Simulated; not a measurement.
# Cl8Li6Co, r2SCAN: a self-consistent calculation at fixed positions

Program: an electronic-structure code (development build), plane waves with its own PAW datasets. The cell is strained, with displaced atoms. It was generated, and needn't be a real material.

## Input

Lengths are in Å, energies in eV and positions fractional. Keys for the starting density, mixing and convergence are left out.

```yaml
crystal:
  lattice:
    - [-0.007512, 5.106834, 5.121348]
    - [5.090149, 0.001253, 5.112583]
    - [5.077911, 5.08583, 0.013491]
  atoms:
    - { symbol: Cl, position: [0.755798, 0.243799, 0.255924] }
    - { symbol: Cl, position: [0.230441, 0.764983, 0.249715] }
    - { symbol: Cl, position: [0.251926, 0.752897, 0.746722] }
    - { symbol: Cl, position: [0.746769, 0.250456, 0.749521] }
    - { symbol: Cl, position: [0.238117, 0.246952, 0.764352] }
    - { symbol: Cl, position: [0.762356, 0.746761, 0.253098] }
    - { symbol: Cl, position: [0.247774, 0.248021, 0.252676] }
    - { symbol: Cl, position: [0.750461, 0.751123, 0.76133] }
    - { symbol: Li, position: [0.498509, 0.991207, 0.999516] }
    - { symbol: Li, position: [0.491158, 0.004015, 0.502308] }
    - { symbol: Li, position: [0.005957, 0.495091, 0.49436] }
    - { symbol: Li, position: [0.011445, 0.498376, 0.996437] }
    - { symbol: Li, position: [0.500784, 0.501842, 0.994495] }
    - { symbol: Li, position: [0.009943, 0.99974, 0.500186] }
    - { symbol: Co, position: [0.009803, 0.996087, 0.999982] }
kpoints:
  mp_grid: { grid: [3, 3, 3], shift: [0.5, 0.0, 0.0] }
magnetization:
  spin_polarized: false
scf:
  occupations: { method: fermi_dirac }
  lower_state_search: "off"
hamiltonian:
  pseudopotentials: { kind: paw }
  xc: r2scan
basis:
  ecutwfc: 500
```

## Result

- Free energy: -15056.5744 eV per cell, -1003.7716 eV per atom (its zero depends on the PAW datasets)
- Energy extrapolated to zero smearing: -15056.4756 eV per cell
- Valence electrons: 91
- k-points at the start of the run: 14
- Spin: not polarised

Electrons near each atom are the smooth valence density's integral over a sphere (radii in Å: Cl 1.28, Li 1.40, Co 1.39). The spheres may overlap, only waves up to 11 Å⁻¹ are summed, and the values aren't ionic charges.

| Atom | Electrons |
|---|---|
| Cl 1 | 6.24 |
| Cl 2 | 6.27 |
| Cl 3 | 6.26 |
| Cl 4 | 6.24 |
| Cl 5 | 6.27 |
| Cl 6 | 6.25 |
| Cl 7 | 6.30 |
| Cl 8 | 6.29 |
| Li 9 | 2.67 |
| Li 10 | 2.64 |
| Li 11 | 2.68 |
| Li 12 | 2.70 |
| Li 13 | 2.61 |
| Li 14 | 2.73 |
| Co 15 | 16.11 |

Long-wave Fourier components of the smooth valence density, as its integral over the cell times exp(-iG·r), in electrons:

| h k l | d, Å | Re | Im |
|---|---|---|---|
| 1 0 0 | 5.901 | 17.1 | -1.39 |
| 1 1 1 | 5.889 | 15.2 | -0.32 |
| 0 1 0 | 5.887 | 16.4 | 0.35 |
| 0 0 1 | 5.869 | 15.8 | 0.06 |
| 1 1 0 | 5.110 | 10.3 | -1.00 |
| 1 0 1 | 5.096 | 10.3 | -2.28 |
| 0 1 1 | 5.088 | 10.3 | 0.17 |
| 2 1 1 | 3.616 | 9.68 | -2.09 |
| 1 -1 0 | 3.607 | 9.66 | -1.97 |
| 1 2 1 | 3.607 | 9.61 | -0.76 |
| 1 0 -1 | 3.604 | 9.59 | 0.18 |
| 0 1 -1 | 3.600 | 9.63 | 0.94 |
| 1 1 2 | 3.593 | 9.50 | -2.26 |
| 2 1 0 | 3.083 | 11.6 | -0.80 |

This state isn't known to be the ground state.
